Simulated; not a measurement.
# IrO2, PBE: a self-consistent calculation at fixed positions

Program: an electronic-structure code (development build), plane waves with its own PAW datasets. The cell is a known structure type with other elements put in, then strained and with its atoms displaced. It was generated, and needn't be a real material.

## Input

Lengths are in Å, energies in eV and positions fractional. Keys for the starting density, mixing and convergence are left out.

```yaml
crystal:
  lattice:
    - [0.024815, 2.365213, 2.354238]
    - [2.399443, -0.019208, 2.398261]
    - [2.339191, 2.348985, 0.041044]
  atoms:
    - { symbol: Ir, position: [0.967123, 0.114814, 0.893035] }
    - { symbol: O, position: [0.178664, 0.20915, 0.322022] }
    - { symbol: O, position: [0.754271, 0.746269, 0.703991] }
kpoints:
  mp_grid: { grid: [7, 6, 7], shift: [0.5, 0.0, 0.0] }
magnetization:
  spin_polarized: false
scf:
  occupations: { method: fermi_dirac }
  lower_state_search: "off"
hamiltonian:
  pseudopotentials: { kind: paw }
  xc: pbe
basis:
  ecutwfc: 420
```

## Result

- Free energy: -13061.0908 eV per cell, -4353.6969 eV per atom (its zero depends on the PAW datasets)
- Energy extrapolated to zero smearing: -13061.0568 eV per cell
- Valence electrons: 29
- k-points at the start of the run: 148
- Spin: not polarised

Electrons near each atom are the smooth valence density's integral over a sphere (radii in Å: Ir 1.40, O 0.95). The spheres may overlap, only waves up to 11 Å⁻¹ are summed, and the values aren't ionic charges.

| Atom | Electrons |
|---|---|
| Ir 1 | 17.91 |
| O 2 | 6.27 |
| O 3 | 5.94 |

Long-wave Fourier components of the smooth valence density, as its integral over the cell times exp(-iG·r), in electrons:

| h k l | d, Å | Re | Im |
|---|---|---|---|
| 0 1 0 | 2.772 | 7.79 | -5.87 |
| 1 1 1 | 2.743 | 8.99 | 1.46 |
| 1 0 0 | 2.704 | 10.5 | 2.20 |
| 0 0 1 | 2.679 | 3.97 | 5.71 |
| 1 0 1 | 2.366 | -2.48 | 4.85 |
| 0 1 1 | 2.356 | 0.47 | -0.78 |
| 1 1 0 | 2.355 | -0.02 | -6.04 |
| 1 2 1 | 1.696 | 7.80 | -0.32 |
| 1 -1 0 | 1.682 | 7.01 | 3.52 |
| 0 1 -1 | 1.670 | 4.57 | -3.06 |
| 2 1 1 | 1.668 | 7.52 | 3.43 |
| 1 1 2 | 1.657 | 6.78 | 3.63 |
| 1 0 -1 | 1.636 | 6.81 | -0.59 |
| 0 2 1 | 1.441 | 2.42 | -1.73 |

This state isn't known to be the ground state.
